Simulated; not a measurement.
# Sr3Si2Al2, LDA: a self-consistent calculation at fixed positions

Program: an electronic-structure code (development build), plane waves with its own PAW datasets. The cell is a known structure type with other elements put in, then strained and with its atoms displaced. It was generated, and needn't be a real material.

## Input

Lengths are in Å, energies in eV and positions fractional. Keys for the starting density, mixing and convergence are left out.

```yaml
crystal:
  lattice:
    - [0.001375, -0.00114, 4.916454]
    - [4.052347, 0.001707, 0.001137]
    - [2.02946, 9.494265, -2.459854]
  atoms:
    - { symbol: Sr, position: [0.020862, 0.504544, 0.985371] }
    - { symbol: Si, position: [0.322474, 0.608785, 0.73654] }
    - { symbol: Si, position: [0.579483, 0.374748, 0.200701] }
    - { symbol: Al, position: [0.434354, 0.972641, 0.876678] }
    - { symbol: Al, position: [0.584713, 0.921237, 0.098151] }
    - { symbol: Sr, position: [0.203189, 0.765249, 0.368411] }
    - { symbol: Sr, position: [0.795718, 0.120683, 0.617573] }
kpoints:
  mp_grid: { grid: [4, 5, 2], shift: [0.5, 0.5, 0.0] }
magnetization:
  spin_polarized: false
scf:
  occupations: { method: gaussian, width: 0.0875 }
  lower_state_search: "off"
hamiltonian:
  pseudopotentials: { kind: paw }
  xc: lda
basis:
  ecutwfc: 420
```

## Result

- Free energy: -12576.7101 eV per cell, -1796.6729 eV per atom (its zero depends on the PAW datasets)
- Energy extrapolated to zero smearing: -12576.7042 eV per cell
- Valence electrons: 44
- k-points at the start of the run: 20
- Spin: not polarised

Electrons near each atom are the smooth valence density's integral over a sphere (radii in Å: Sr 1.40, Si 1.40, Al 1.40). The spheres may overlap, only waves up to 11 Å⁻¹ are summed, and the values aren't ionic charges.

| Atom | Electrons |
|---|---|
| Sr 1 | 8.13 |
| Si 2 | 3.33 |
| Si 3 | 3.42 |
| Al 4 | 2.53 |
| Al 5 | 2.66 |
| Sr 6 | 8.00 |
| Sr 7 | 8.03 |

Long-wave Fourier components of the smooth valence density, as its integral over the cell times exp(-iG·r), in electrons:

| h k l | d, Å | Re | Im |
|---|---|---|---|
| 0 0 1 | 9.493 | 1.06 | 0.76 |
| 1 0 -1 | 4.760 | 6.13 | -1.85 |
| 1 0 0 | 4.759 | 4.64 | -1.81 |
| 0 0 2 | 4.746 | 2.88 | -0.56 |
| 0 1 1 | 3.964 | -3.56 | 1.29 |
| 0 1 0 | 3.962 | -1.86 | 2.70 |
| 1 0 -2 | 3.883 | -4.99 | -0.77 |
| 1 0 1 | 3.882 | -3.15 | 0.47 |
| 0 1 2 | 3.414 | -11.6 | -3.83 |
| 0 1 -1 | 3.411 | -11.8 | -2.46 |
| 0 0 3 | 3.164 | 10.5 | 1.71 |
| 1 1 0 | 3.128 | 5.30 | 4.66 |
| 1 -1 -1 | 3.126 | 5.47 | -1.98 |
| 1 0 -3 | 3.006 | 14.2 | -3.42 |

This state isn't known to be the ground state.
